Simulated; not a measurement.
# Pd3Ti2PbC3, a composed functional: a self-consistent calculation at fixed positions

Program: an electronic-structure code (development build), plane waves with its own PAW datasets. The cell is a crystal's, with a point defect. It was generated, and needn't be a real material.

## Input

Lengths are in Å, energies in eV and positions fractional. Keys for the starting density, mixing and convergence are left out.

```yaml
crystal:
  lattice:
    - [6.09423, -0.055764, -0.124627]
    - [-3.095408, 5.676322, 0.135127]
    - [-0.069831, 0.047111, 3.423615]
  atoms:
    - { symbol: Pd, position: [0.233414, 0.995971, 0.468963] }
    - { symbol: Pd, position: [0.750755, 0.745421, 0.511409] }
    - { symbol: Pd, position: [0.016619, 0.279646, 0.453457] }
    - { symbol: Ti, position: [0.57066, 0.996711, 0.005645] }
    - { symbol: Pb, position: [0.428238, 0.416903, 0.929702] }
    - { symbol: Ti, position: [0.015457, 0.611689, 0.987392] }
    - { symbol: C, position: [0.341156, 0.687909, 0.513601] }
    - { symbol: C, position: [0.635251, 0.340043, 0.542621] }
    - { symbol: C, position: [0.957697, 0.992078, 0.997704] }
kpoints:
  mp_grid: { grid: [2, 2, 3], shift: [0, 0, 0] }
magnetization:
  spin_polarized: false
scf:
  occupations: { method: fermi_dirac }
hamiltonian:
  pseudopotentials: { kind: paw }
  xc:
    exchange: pbe
    correlation: pbe
    exx: [{ coeff: 0.298, omega: 0.914 }, { coeff: 0.066 }]
basis:
  ecutwfc: 420
```

## Result

The hybrid ran on the mesh above. Its free energy and density were then corrected to a 4×3×5 mesh, by adding the change that a PBE run showed between the two meshes.

- Free energy: -38581.5644 eV per cell, -4286.8405 eV per atom (its zero depends on the PAW datasets)
- Valence electrons: 104
- k-points at the start of the run: 8
- Spin: not polarised

Electrons near each atom are the smooth valence density's integral over a sphere (radii in Å: Pd 1.40, Ti 1.40, Pb 1.40, C 1.06). The spheres may overlap, only waves up to 11 Å⁻¹ are summed, and the values aren't ionic charges.

| Atom | Electrons |
|---|---|
| Pd 1 | 17.64 |
| Pd 2 | 17.75 |
| Pd 3 | 17.49 |
| Ti 4 | 10.75 |
| Pb 5 | 12.41 |
| Ti 6 | 10.76 |
| C 7 | 3.53 |
| C 8 | 3.60 |
| C 9 | 3.51 |

Long-wave Fourier components of the smooth valence density, as its integral over the cell times exp(-iG·r), in electrons:

| h k l | d, Å | Re | Im |
|---|---|---|---|
| 0 1 0 | 5.646 | 5.18 | 2.16 |
| 1 -1 0 | 5.398 | 9.93 | -2.24 |
| 1 0 0 | 5.323 | 7.22 | -2.56 |
| 0 0 1 | 3.421 | -16.6 | -0.34 |
| 1 -2 0 | 3.226 | -16.1 | -10.8 |
| 1 1 0 | 3.178 | -14.5 | -8.35 |
| 2 -1 0 | 3.045 | -13.3 | 11.6 |
| 0 1 1 | 2.960 | -11.2 | -5.03 |
| 1 -1 -1 | 2.955 | -15.1 | -3.43 |
| 1 0 -1 | 2.908 | -10.4 | 7.10 |
| 0 1 -1 | 2.892 | -5.99 | 5.65 |
| 1 0 1 | 2.848 | -14.5 | -4.69 |
| 1 -1 1 | 2.828 | -10.4 | 3.53 |
| 0 2 0 | 2.823 | 0.76 | 4.31 |

This state isn't known to be the ground state.
